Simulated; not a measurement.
# OsHf, PBE with spin-orbit coupling: a self-consistent calculation at fixed positions

Program: an electronic-structure code (development build), plane waves with its own PAW datasets. The cell matches entry 1523505 of the Crystallography Open Database, at 1.021 times its volume per atom.

## Input

Lengths are in Å, energies in eV and positions fractional. Keys for the starting density, mixing and convergence are left out.

```yaml
crystal:
  lattice:
    - [3.261323, 0.0, 0.0]
    - [0.0, 3.261323, 0.0]
    - [0.0, 0.0, 3.261323]
  atoms:
    - { symbol: Os, position: [0.5, 0.5, 0.5] }
    - { symbol: Hf, position: [0.0, 0.0, 0.0] }
kpoints:
  mp_grid: { grid: [6, 6, 6], shift: [0.5, 0.5, 0.5] }
magnetization:
  noncollinear: true
  spin_orbit: true
scf:
  occupations: { method: fermi_dirac }
hamiltonian:
  pseudopotentials: { kind: paw_fr }
  xc: pbe
basis:
  ecutwfc: 420
```

## Result

- Free energy: -27155.1908 eV per cell, -13577.5954 eV per atom (its zero depends on the PAW datasets)
- Energy extrapolated to zero smearing: -27155.1882 eV per cell
- Valence electrons: 42
- k-points at the start of the run: 10
- Spin: spinor wavefunctions, with every site's spin moment under 0.01 μB

Electrons near each atom are the smooth valence density's integral over a sphere (radii in Å: Os 1.40, Hf 1.40). The spheres may overlap, only waves up to 11 Å⁻¹ are summed, and the values aren't ionic charges.

| Atom | Electrons |
|---|---|
| Os 1 | 14.91 |
| Hf 2 | 24.18 |

Long-wave Fourier components of the smooth valence density, as its integral over the cell times exp(-iG·r), in electrons:

| h k l | d, Å | Re | Im |
|---|---|---|---|
| 0 0 1 | 3.261 | 8.47 | 0.00 |
| 0 1 0 | 3.261 | 8.47 | 0.00 |
| 1 0 0 | 3.261 | 8.47 | 0.00 |
| 0 1 1 | 2.306 | 20.5 | 0.00 |
| 0 1 -1 | 2.306 | 20.5 | 0.00 |
| 1 0 1 | 2.306 | 20.5 | 0.00 |
| 1 0 -1 | 2.306 | 20.5 | 0.00 |
| 1 1 0 | 2.306 | 20.5 | 0.00 |
| 1 -1 0 | 2.306 | 20.5 | 0.00 |
| 1 1 1 | 1.883 | 6.82 | 0.00 |
| 1 1 -1 | 1.883 | 6.82 | 0.00 |
| 1 -1 1 | 1.883 | 6.82 | 0.00 |
| 1 -1 -1 | 1.883 | 6.82 | 0.00 |
| 0 0 2 | 1.631 | 12.3 | 0.00 |

This state isn't known to be the ground state.
